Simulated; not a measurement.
# N4H8MnCl2, RPBE: a self-consistent calculation at fixed positions

Program: an electronic-structure code (development build), plane waves with its own PAW datasets. The cell is disordered. It was generated, and needn't be a real material.

## Input

Lengths are in Å, energies in eV and positions fractional. Keys for the starting density, mixing and convergence are left out.

```yaml
crystal:
  lattice:
    - [6.601949, 0.349717, 0.368282]
    - [1.027745, 4.815092, -0.137084]
    - [-0.625145, 0.311615, 5.289343]
  atoms:
    - { symbol: "N", position: [0.786018, 0.239445, 0.727237] }
    - { symbol: "N", position: [0.161496, 0.391304, 0.148402] }
    - { symbol: "N", position: [0.614773, 0.069744, 0.024952] }
    - { symbol: "N", position: [0.381526, 0.759909, 0.84538] }
    - { symbol: H, position: [0.409026, 0.101846, 0.274028] }
    - { symbol: H, position: [0.909458, 0.402534, 0.323328] }
    - { symbol: H, position: [0.139979, 0.224301, 0.821428] }
    - { symbol: H, position: [0.799377, 0.450038, 0.037256] }
    - { symbol: Mn, position: [0.515762, 0.570996, 0.353016] }
    - { symbol: Cl, position: [0.020382, 0.917928, 0.057445] }
    - { symbol: Cl, position: [0.076728, 0.632818, 0.590267] }
    - { symbol: H, position: [0.217495, 0.002139, 0.380036] }
    - { symbol: H, position: [0.333922, 0.124887, 0.61561] }
    - { symbol: H, position: [0.740082, 0.877336, 0.606117] }
    - { symbol: H, position: [0.042056, 0.142003, 0.557623] }
kpoints:
  mp_grid: { grid: [3, 4, 4], shift: [0.0, 0.5, 0.5] }
magnetization:
  spin_polarized: false
scf:
  occupations: { method: gaussian, width: 0.1592 }
  lower_state_search: "off"
hamiltonian:
  pseudopotentials: { kind: paw }
  xc: rpbe
basis:
  ecutwfc: 420
```

## Result

- Free energy: -7705.7807 eV per cell, -513.7187 eV per atom (its zero depends on the PAW datasets)
- Energy extrapolated to zero smearing: -7705.6729 eV per cell
- Valence electrons: 57
- k-points at the start of the run: 24
- Spin: not polarised

Electrons near each atom are the smooth valence density's integral over a sphere (radii in Å: N 1.02, H 0.66, Mn 1.40, Cl 1.28). The spheres may overlap, only waves up to 11 Å⁻¹ are summed, and the values aren't ionic charges.

| Atom | Electrons |
|---|---|
| N 1 | 4.16 |
| N 2 | 4.17 |
| N 3 | 4.10 |
| N 4 | 4.11 |
| H 5 | 0.45 |
| H 6 | 0.44 |
| H 7 | 0.41 |
| H 8 | 0.42 |
| Mn 9 | 13.53 |
| Cl 10 | 5.95 |
| Cl 11 | 6.03 |
| H 12 | 0.46 |
| H 13 | 0.42 |
| H 14 | 0.41 |
| H 15 | 0.46 |

Long-wave Fourier components of the smooth valence density, as its integral over the cell times exp(-iG·r), in electrons:

| h k l | d, Å | Re | Im |
|---|---|---|---|
| 1 0 0 | 6.385 | -4.21 | -2.46 |
| 0 0 1 | 5.325 | -0.50 | -5.75 |
| 0 1 0 | 4.758 | -7.46 | 4.94 |
| 1 1 0 | 4.399 | 12.6 | -1.41 |
| 1 0 -1 | 4.220 | 6.09 | -7.68 |
| 1 0 1 | 3.970 | 2.44 | 7.45 |
| 0 1 1 | 3.585 | 13.0 | 4.19 |
| 0 1 -1 | 3.511 | 10.0 | -11.6 |
| 1 1 -1 | 3.431 | -1.10 | 5.53 |
| 1 -1 0 | 3.415 | 1.38 | 6.75 |
| 1 1 1 | 3.353 | -5.89 | 2.85 |
| 2 0 0 | 3.192 | 11.3 | -6.93 |
| 2 1 0 | 3.040 | -7.87 | 13.1 |
| 1 -1 -1 | 2.940 | -6.27 | 14.1 |

This state isn't known to be the ground state.
